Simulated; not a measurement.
# Ni2C4, a composed functional: a self-consistent calculation at fixed positions

Program: an electronic-structure code (development build), plane waves with its own PAW datasets. The cell is a known structure type with other elements put in, at an estimated volume. It was generated, and needn't be a real material.

## Input

Lengths are in Å, energies in eV and positions fractional. Keys for the starting density, mixing and convergence are left out.

```yaml
crystal:
  lattice:
    - [-2.548436, 2.548436, 2.089678]
    - [2.548436, -2.548436, 2.089678]
    - [2.548436, 2.548436, -2.089678]
  atoms:
    - { symbol: Ni, position: [0.25, 0.25, 0.0] }
    - { symbol: Ni, position: [0.75, 0.75, 0.0] }
    - { symbol: C, position: [0.663, 0.163, 0.826] }
    - { symbol: C, position: [0.163, 0.337, 0.5] }
    - { symbol: C, position: [0.337, 0.837, 0.174] }
    - { symbol: C, position: [0.837, 0.663, 0.5] }
kpoints:
  mp_grid: { grid: [6, 6, 5], shift: [0.5, 0.5, 0.5] }
magnetization:
  spin_polarized: false
scf:
  occupations: { method: fermi_dirac }
  lower_state_search: "off"
hamiltonian:
  pseudopotentials: { kind: paw }
  xc: { exchange: rpw86, correlation: lda }
basis:
  ecutwfc: 420
```

## Result

- Free energy: -12816.9951 eV per cell, -2136.1659 eV per atom (its zero depends on the PAW datasets)
- Energy extrapolated to zero smearing: -12816.9383 eV per cell
- Valence electrons: 52
- k-points at the start of the run: 54
- Spin: not polarised

Electrons near each atom are the smooth valence density's integral over a sphere (radii in Å: Ni 1.38, C 1.06). The spheres may overlap, only waves up to 11 Å⁻¹ are summed, and the values aren't ionic charges.

| Atom | Electrons |
|---|---|
| Ni 1 | 18.58 |
| Ni 2 | 18.58 |
| C 3 | 3.40 |
| C 4 | 3.40 |
| C 5 | 3.40 |
| C 6 | 3.40 |

Long-wave Fourier components of the smooth valence density, as its integral over the cell times exp(-iG·r), in electrons:

| h k l | d, Å | Re | Im |
|---|---|---|---|
| 0 0 1 | 3.604 | 26.4 | 0.00 |
| 1 -1 0 | 3.604 | 26.4 | 0.00 |
| 1 -1 1 | 2.548 | 21.6 | 0.00 |
| 1 -1 -1 | 2.548 | 21.6 | 0.00 |
| 1 1 -1 | 2.090 | -16.5 | 0.00 |
| 1 0 1 | 2.001 | -3.50 | 0.00 |
| 0 1 -2 | 2.001 | -3.49 | 0.00 |
| 0 1 1 | 2.001 | 3.50 | 0.00 |
| 1 0 -2 | 2.001 | 3.49 | 0.00 |
| 1 -2 0 | 2.001 | -3.50 | 0.00 |
| 1 -2 1 | 2.001 | 3.50 | 0.00 |
| 2 -1 0 | 2.001 | 3.50 | 0.00 |
| 2 -1 -1 | 2.001 | -3.50 | 0.00 |
| 0 2 -1 | 1.808 | -20.1 | 0.00 |

This state isn't known to be the ground state.
